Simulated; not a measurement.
# SnCoS4Cu2, a composed functional: a self-consistent calculation at fixed positions

Program: an electronic-structure code (development build), plane waves with its own PAW datasets. The cell is strained, with displaced atoms. It was generated, and needn't be a real material.

## Input

Lengths are in Å, energies in eV and positions fractional. Keys for the starting density, mixing and convergence are left out.

```yaml
crystal:
  lattice:
    - [0.017342, 5.29068, -0.014384]
    - [5.244618, 0.017342, 0.008596]
    - [2.622386, 2.668392, -5.302506]
  atoms:
    - { symbol: Sn, position: [0.50639, 0.516001, 0.01363] }
    - { symbol: Co, position: [0.006897, 0.037655, 0.954214] }
    - { symbol: S, position: [0.378551, 0.367918, 0.715248] }
    - { symbol: S, position: [0.579422, 0.091754, 0.2763] }
    - { symbol: S, position: [0.811441, 0.882406, 0.764203] }
    - { symbol: S, position: [0.140299, 0.63708, 0.297602] }
    - { symbol: Cu, position: [0.784187, 0.245169, 0.477566] }
    - { symbol: Cu, position: [0.194149, 0.694487, 0.5341] }
kpoints:
  mp_grid: { grid: [4, 4, 4], shift: [0.5, 0.5, 0.0] }
magnetization:
  spin_polarized: false
scf:
  occupations: { method: fermi_dirac }
  lower_state_search: "off"
hamiltonian:
  pseudopotentials: { kind: paw }
  xc: { exchange: r2scan, correlation: pbesol }
basis:
  ecutwfc: 500
```

## Result

- Free energy: -28088.5211 eV per cell, -3511.0651 eV per atom (its zero depends on the PAW datasets)
- Energy extrapolated to zero smearing: -28088.4092 eV per cell
- Valence electrons: 93
- k-points at the start of the run: 32
- Spin: not polarised

Electrons near each atom are the smooth valence density's integral over a sphere (radii in Å: Sn 1.40, Co 1.39, S 1.32, Cu 1.40). The spheres may overlap, only waves up to 11 Å⁻¹ are summed, and the values aren't ionic charges.

| Atom | Electrons |
|---|---|
| Sn 1 | 12.68 |
| Co 2 | 16.54 |
| S 3 | 5.60 |
| S 4 | 5.48 |
| S 5 | 5.93 |
| S 6 | 6.14 |
| Cu 7 | 18.86 |
| Cu 8 | 19.50 |

Long-wave Fourier components of the smooth valence density, as its integral over the cell times exp(-iG·r), in electrons:

| h k l | d, Å | Re | Im |
|---|---|---|---|
| 0 0 1 | 5.300 | -10.8 | 4.70 |
| 1 0 1 | 4.744 | -1.42 | 6.12 |
| 1 0 0 | 4.723 | 10.9 | 0.17 |
| 0 1 0 | 4.707 | -0.42 | -2.78 |
| 0 1 1 | 4.694 | 5.87 | 2.49 |
| 1 1 1 | 3.737 | -7.14 | -11.0 |
| 1 -1 0 | 3.712 | -8.55 | 8.10 |
| 1 1 2 | 3.056 | 48.9 | -3.25 |
| 1 1 0 | 3.052 | 44.0 | 12.5 |
| 1 -1 1 | 3.049 | 48.1 | 11.6 |
| 1 -1 -1 | 3.032 | 50.5 | -12.6 |
| 1 0 2 | 2.946 | 1.97 | 8.96 |
| 0 1 -1 | 2.935 | 12.3 | -3.43 |
| 1 0 -1 | 2.931 | -7.16 | -4.58 |

This state isn't known to be the ground state.
